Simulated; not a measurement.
# Rb2Au6W, a composed functional: a self-consistent calculation at fixed positions

Program: an electronic-structure code (development build), plane waves with its own PAW datasets. The cell is a known structure type with other elements put in, at an estimated volume. It was generated, and needn't be a real material.

## Input

Lengths are in Å, energies in eV and positions fractional. Keys for the starting density, mixing and convergence are left out.

```yaml
crystal:
  lattice:
    - [0.0, 4.732199, 4.732199]
    - [4.732199, 0.0, 4.732199]
    - [4.732199, 4.732199, 0.0]
  atoms:
    - { symbol: Rb, position: [0.25, 0.25, 0.25] }
    - { symbol: Rb, position: [0.75, 0.75, 0.75] }
    - { symbol: Au, position: [0.75979, 0.24021, 0.24021] }
    - { symbol: Au, position: [0.24021, 0.75979, 0.24021] }
    - { symbol: Au, position: [0.24021, 0.75979, 0.75979] }
    - { symbol: Au, position: [0.75979, 0.24021, 0.75979] }
    - { symbol: Au, position: [0.24021, 0.24021, 0.75979] }
    - { symbol: Au, position: [0.75979, 0.75979, 0.24021] }
    - { symbol: W, position: [0.0, 0.0, 0.0] }
kpoints:
  mp_grid: { grid: [2, 2, 2], shift: [0, 0, 0] }
magnetization:
  spin_polarized: false
scf:
  occupations: { method: gaussian, width: 0.0115 }
hamiltonian:
  pseudopotentials: { kind: paw }
  xc:
    exchange: pbe
    correlation: pbe
    exx: { coeff: 0.327, omega: 0.326 }
basis:
  ecutwfc: 420
```

## Result

The hybrid ran on the mesh above. Its free energy and density were then corrected to a 4×4×4 mesh, by adding the change that a PBE run showed between the two meshes.

- Free energy: -95836.9008 eV per cell, -10648.5445 eV per atom (its zero depends on the PAW datasets)
- Valence electrons: 146
- k-points at the start of the run: 3
- Spin: not polarised

Electrons near each atom are the smooth valence density's integral over a sphere (radii in Å: Rb 1.40, Au 1.40, W 1.40). The spheres may overlap, only waves up to 11 Å⁻¹ are summed, and the values aren't ionic charges.

| Atom | Electrons |
|---|---|
| Rb 1 | 7.54 |
| Rb 2 | 7.54 |
| Au 3 | 18.06 |
| Au 4 | 18.06 |
| Au 5 | 18.06 |
| Au 6 | 18.06 |
| Au 7 | 18.06 |
| Au 8 | 18.06 |
| W 9 | 13.82 |

Long-wave Fourier components of the smooth valence density, as its integral over the cell times exp(-iG·r), in electrons:

| h k l | d, Å | Re | Im |
|---|---|---|---|
| 0 0 1 | 5.464 | 17.4 | 0.00 |
| 0 1 0 | 5.464 | 17.4 | 0.00 |
| 1 0 0 | 5.464 | 17.4 | 0.00 |
| 1 1 1 | 5.464 | 17.4 | 0.00 |
| 0 1 1 | 4.732 | 28.9 | 0.00 |
| 1 0 1 | 4.732 | 28.9 | 0.00 |
| 1 1 0 | 4.732 | 28.9 | 0.00 |
| 0 1 -1 | 3.346 | -7.75 | 0.00 |
| 1 0 -1 | 3.346 | -7.75 | 0.00 |
| 1 1 2 | 3.346 | -7.75 | 0.00 |
| 1 2 1 | 3.346 | -7.75 | 0.00 |
| 1 -1 0 | 3.346 | -7.75 | 0.00 |
| 2 1 1 | 3.346 | -7.75 | 0.00 |
| 0 1 2 | 2.854 | 5.39 | 0.00 |

This state isn't known to be the ground state.
